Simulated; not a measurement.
# O6WBa2Ni, PBE: a self-consistent calculation at fixed positions

Program: an electronic-structure code (development build), plane waves with its own PAW datasets. The cell is strained, with displaced atoms. It was generated, and needn't be a real material.

## Input

Lengths are in Å, energies in eV and positions fractional. Keys for the starting density, mixing and convergence are left out.

```yaml
crystal:
  lattice:
    - [-0.154545, 4.058459, 4.267576]
    - [4.183763, -0.03516, 4.14819]
    - [4.174285, 3.929596, -0.025682]
  atoms:
    - { symbol: O, position: [0.813219, 0.209125, 0.266092] }
    - { symbol: O, position: [0.206563, 0.782298, 0.25623] }
    - { symbol: O, position: [0.241318, 0.737352, 0.792309] }
    - { symbol: O, position: [0.781712, 0.198657, 0.779364] }
    - { symbol: O, position: [0.239555, 0.214057, 0.770418] }
    - { symbol: O, position: [0.798868, 0.747337, 0.200016] }
    - { symbol: W, position: [0.026652, 0.984726, 0.004919] }
    - { symbol: Ba, position: [0.227103, 0.237913, 0.28728] }
    - { symbol: Ba, position: [0.780798, 0.71783, 0.781627] }
    - { symbol: Ni, position: [0.4907, 0.509364, 0.502848] }
kpoints:
  mp_grid: { grid: [4, 4, 4], shift: [0.5, 0.5, 0.5] }
magnetization:
  spin_polarized: false
scf:
  occupations: { method: fermi_dirac }
  lower_state_search: "off"
hamiltonian:
  pseudopotentials: { kind: paw }
  xc: pbe
basis:
  ecutwfc: 420
```

## Result

- Free energy: -31533.8723 eV per cell, -3153.3872 eV per atom (its zero depends on the PAW datasets)
- Energy extrapolated to zero smearing: -31533.7775 eV per cell
- Valence electrons: 88
- k-points at the start of the run: 32
- Spin: not polarised

Electrons near each atom are the smooth valence density's integral over a sphere (radii in Å: O 0.95, W 1.40, Ba 1.40, Ni 1.38). The spheres may overlap, only waves up to 11 Å⁻¹ are summed, and the values aren't ionic charges.

| Atom | Electrons |
|---|---|
| O 1 | 5.63 |
| O 2 | 5.85 |
| O 3 | 5.68 |
| O 4 | 5.69 |
| O 5 | 5.73 |
| O 6 | 5.68 |
| W 7 | 13.84 |
| Ba 8 | 7.40 |
| Ba 9 | 7.39 |
| Ni 10 | 17.06 |

Long-wave Fourier components of the smooth valence density, as its integral over the cell times exp(-iG·r), in electrons:

| h k l | d, Å | Re | Im |
|---|---|---|---|
| 1 0 0 | 4.956 | 3.66 | -3.17 |
| 0 1 0 | 4.774 | -1.39 | 2.22 |
| 0 0 1 | 4.752 | -1.68 | -0.02 |
| 1 1 1 | 4.721 | -6.00 | -0.39 |
| 0 1 1 | 4.252 | 23.9 | 2.19 |
| 1 1 0 | 4.218 | 24.6 | -0.98 |
| 1 0 1 | 4.009 | 24.2 | -1.84 |
| 1 0 -1 | 3.046 | 19.5 | 4.37 |
| 1 -1 0 | 2.975 | 19.4 | -0.46 |
| 1 2 1 | 2.946 | 18.1 | -2.16 |
| 2 1 1 | 2.938 | 17.3 | -5.10 |
| 0 1 -1 | 2.875 | 17.6 | 3.88 |
| 1 1 2 | 2.861 | 17.6 | 2.55 |
| 1 -1 -1 | 2.607 | -5.34 | -3.20 |

This state isn't known to be the ground state.
